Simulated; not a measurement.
# In4Au2Ca2, PBE: a self-consistent calculation at fixed positions

Program: an electronic-structure code (development build), plane waves with its own PAW datasets. The cell matches entry 1510060 of the Crystallography Open Database, at 0.977 times its volume per atom.

## Input

Lengths are in Å, energies in eV and positions fractional. Keys for the starting density, mixing and convergence are left out.

```yaml
crystal:
  lattice:
    - [4.527582, 0.0, 0.0]
    - [2.263791, -5.331702, 0.0]
    - [0.0, 0.0, -7.537106]
  atoms:
    - { symbol: In, position: [0.36418, 0.27164, 0.94871] }
    - { symbol: In, position: [0.63582, 0.72836, 0.44871] }
    - { symbol: In, position: [0.63582, 0.72836, 0.05129] }
    - { symbol: In, position: [0.36418, 0.27164, 0.55129] }
    - { symbol: Au, position: [0.78843, 0.42314, 0.75] }
    - { symbol: Au, position: [0.21157, 0.57686, 0.25] }
    - { symbol: Ca, position: [0.07451, 0.85098, 0.75] }
    - { symbol: Ca, position: [0.92549, 0.14902, 0.25] }
kpoints:
  mp_grid: { grid: [4, 4, 3], shift: [0.0, 0.0, 0.0] }
magnetization:
  spin_polarized: false
scf:
  occupations: { method: fermi_dirac }
  lower_state_search: "off"
hamiltonian:
  pseudopotentials: { kind: paw }
  xc: pbe
basis:
  ecutwfc: 420
```

## Result

- Free energy: -52327.8550 eV per cell, -6540.9819 eV per atom (its zero depends on the PAW datasets)
- Energy extrapolated to zero smearing: -52327.8139 eV per cell
- Valence electrons: 110
- k-points at the start of the run: 14
- Spin: not polarised

Electrons near each atom are the smooth valence density's integral over a sphere (radii in Å: In 1.40, Au 1.40, Ca 1.40). The spheres may overlap, only waves up to 11 Å⁻¹ are summed, and the values aren't ionic charges.

| Atom | Electrons |
|---|---|
| In 1 | 11.56 |
| In 2 | 11.56 |
| In 3 | 11.56 |
| In 4 | 11.56 |
| Au 5 | 17.96 |
| Au 6 | 17.96 |
| Ca 7 | 8.46 |
| Ca 8 | 8.46 |

Long-wave Fourier components of the smooth valence density, as its integral over the cell times exp(-iG·r), in electrons:

| h k l | d, Å | Re | Im |
|---|---|---|---|
| 0 1 0 | 5.332 | -25.0 | 0.00 |
| 0 1 1 | 4.353 | 14.5 | 0.00 |
| 0 1 -1 | 4.353 | -14.5 | 0.00 |
| 1 0 0 | 4.168 | -5.59 | 0.00 |
| 1 1 0 | 4.168 | -5.59 | 0.00 |
| 0 0 2 | 3.769 | -12.2 | 0.00 |
| 1 0 1 | 3.647 | -12.2 | 0.00 |
| 1 0 -1 | 3.647 | 12.2 | 0.00 |
| 1 1 1 | 3.647 | 12.2 | 0.00 |
| 1 1 -1 | 3.647 | -12.2 | 0.00 |
| 0 1 2 | 3.077 | 11.1 | 0.00 |
| 0 1 -2 | 3.077 | 11.1 | 0.00 |
| 1 2 0 | 2.796 | 10.9 | 0.00 |
| 1 -1 0 | 2.796 | 10.9 | 0.00 |

This state isn't known to be the ground state.
